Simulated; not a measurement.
# LiBa2OsO6, a composed functional: a self-consistent calculation at fixed positions

Program: an electronic-structure code (development build), plane waves with its own PAW datasets. The cell matches entry 1535156 of the Crystallography Open Database, at 1.025 times its volume per atom.

## Input

Lengths are in Å, energies in eV and positions fractional. Keys for the starting density, mixing and convergence are left out.

```yaml
crystal:
  lattice:
    - [0.0, 4.08604658, 4.08604658]
    - [4.08604658, 0.0, 4.08604658]
    - [4.08604658, 4.08604658, 0.0]
  atoms:
    - { symbol: Li, position: [0.5, 0.5, 0.5] }
    - { symbol: Ba, position: [0.25, 0.25, 0.25] }
    - { symbol: Ba, position: [0.75, 0.75, 0.75] }
    - { symbol: Os, position: [0.0, 0.0, 0.0] }
    - { symbol: O, position: [0.767, 0.233, 0.233] }
    - { symbol: O, position: [0.233, 0.767, 0.233] }
    - { symbol: O, position: [0.233, 0.767, 0.767] }
    - { symbol: O, position: [0.767, 0.233, 0.767] }
    - { symbol: O, position: [0.233, 0.233, 0.767] }
    - { symbol: O, position: [0.767, 0.767, 0.233] }
kpoints:
  mp_grid: { grid: [4, 4, 4], shift: [0.0, 0.0, 0.0] }
magnetization:
  spin_polarized: true
scf:
  occupations: { method: cold, width: 0.1037 }
hamiltonian:
  pseudopotentials: { kind: paw }
  xc:
    exchange: { pbe: { weight: 1.0, kappa: 0.47, mu: 0.1785 } }
    correlation: lyp
basis:
  ecutwfc: 420
```

## Result

- Free energy: -26677.5951 eV per cell, -2667.7595 eV per atom (its zero depends on the PAW datasets)
- Energy extrapolated to zero smearing: -26677.5957 eV per cell
- Valence electrons: 75
- k-points at the start of the run: 8
- Spin: collinear, with every site's spin moment under 0.01 μB

Electrons near each atom are the smooth valence density's integral over a sphere (radii in Å: Li 1.40, Ba 1.40, Os 1.40, O 0.95). The spheres may overlap, only waves up to 11 Å⁻¹ are summed, and the values aren't ionic charges.

| Atom | Electrons |
|---|---|
| Li 1 | 3.02 |
| Ba 2 | 7.37 |
| Ba 3 | 7.37 |
| Os 4 | 15.95 |
| O 5 | 5.67 |
| O 6 | 5.67 |
| O 7 | 5.67 |
| O 8 | 5.67 |
| O 9 | 5.67 |
| O 10 | 5.67 |

Long-wave Fourier components of the smooth valence density, as its integral over the cell times exp(-iG·r), in electrons:

| h k l | d, Å | Re | Im |
|---|---|---|---|
| 0 0 1 | 4.718 | 13.2 | 0.00 |
| 0 1 0 | 4.718 | 13.2 | 0.00 |
| 1 0 0 | 4.718 | 13.2 | 0.00 |
| 1 1 1 | 4.718 | 13.2 | 0.00 |
| 0 1 1 | 4.086 | 13.3 | 0.00 |
| 1 0 1 | 4.086 | 13.3 | 0.00 |
| 1 1 0 | 4.086 | 13.3 | 0.00 |
| 1 2 1 | 2.889 | 8.25 | 0.00 |
| 2 1 1 | 2.889 | 8.25 | 0.00 |
| 0 1 -1 | 2.889 | 8.25 | 0.00 |
| 1 0 -1 | 2.889 | 8.25 | 0.00 |
| 1 1 2 | 2.889 | 8.25 | 0.00 |
| 1 -1 0 | 2.889 | 8.25 | 0.00 |
| 0 1 2 | 2.464 | 4.55 | 0.00 |

This state isn't known to be the ground state.
